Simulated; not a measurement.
# SnSe4Cu2Hg, a composed functional: a self-consistent calculation at fixed positions

Program: an electronic-structure code (development build), plane waves with its own PAW datasets. The cell is strained, with displaced atoms. It was generated, and needn't be a real material.

## Input

Lengths are in Å, energies in eV and positions fractional. Keys for the starting density, mixing and convergence are left out.

```yaml
crystal:
  lattice:
    - [0.036932, 5.878964, -0.057758]
    - [6.198028, 0.036932, 0.060933]
    - [3.0578, 3.014518, -5.684351]
  atoms:
    - { symbol: Sn, position: [0.519269, 0.525312, 0.974258] }
    - { symbol: Se, position: [0.379779, 0.377848, 0.739148] }
    - { symbol: Se, position: [0.612518, 0.120364, 0.271427] }
    - { symbol: Se, position: [0.896094, 0.866516, 0.724211] }
    - { symbol: Se, position: [0.098739, 0.592521, 0.280635] }
    - { symbol: Cu, position: [0.731755, 0.27244, 0.503978] }
    - { symbol: Cu, position: [0.228262, 0.739375, 0.509828] }
    - { symbol: Hg, position: [0.994701, 0.00855, 0.983205] }
kpoints:
  mp_grid: { grid: [4, 4, 3], shift: [0.0, 0.0, 0.0] }
magnetization:
  spin_polarized: false
scf:
  occupations: { method: tetrahedron }
  lower_state_search: "off"
hamiltonian:
  pseudopotentials: { kind: paw }
  xc: { exchange: { pbe: 0.84, rpbe: 0.16 }, correlation: pbe }
basis:
  ecutwfc: 420
```

## Result

- Free energy: -54975.1571 eV per cell, -6871.8946 eV per atom (its zero depends on the PAW datasets)
- Valence electrons: 136
- k-points at the start of the run: 26
- Spin: not polarised

Electrons near each atom are the smooth valence density's integral over a sphere (radii in Å: Sn 1.40, Se 1.40, Cu 1.40, Hg 1.40). The spheres may overlap, only waves up to 11 Å⁻¹ are summed, and the values aren't ionic charges.

| Atom | Electrons |
|---|---|
| Sn 1 | 12.24 |
| Se 2 | 15.12 |
| Se 3 | 15.01 |
| Se 4 | 15.17 |
| Se 5 | 15.04 |
| Cu 6 | 18.53 |
| Cu 7 | 18.51 |
| Hg 8 | 18.61 |

Long-wave Fourier components of the smooth valence density, as its integral over the cell times exp(-iG·r), in electrons:

| h k l | d, Å | Re | Im |
|---|---|---|---|
| 0 0 1 | 5.684 | -14.1 | 5.28 |
| 0 1 0 | 5.488 | -0.08 | -0.23 |
| 0 1 1 | 5.395 | 6.05 | -0.03 |
| 1 0 1 | 5.264 | 6.07 | 1.68 |
| 1 0 0 | 5.179 | 7.71 | 1.80 |
| 1 1 1 | 4.292 | -7.29 | -0.77 |
| 1 -1 0 | 4.238 | -6.95 | -6.27 |
| 1 -1 1 | 3.445 | 56.1 | 54.9 |
| 1 1 2 | 3.426 | 54.9 | -43.5 |
| 1 1 0 | 3.424 | 48.8 | 46.1 |
| 1 -1 -1 | 3.352 | 51.1 | -40.5 |
| 0 1 -1 | 3.263 | 10.8 | -0.81 |
| 1 0 2 | 3.214 | 4.71 | 1.05 |
| 0 1 2 | 3.204 | 5.68 | -0.21 |

This state isn't known to be the ground state.
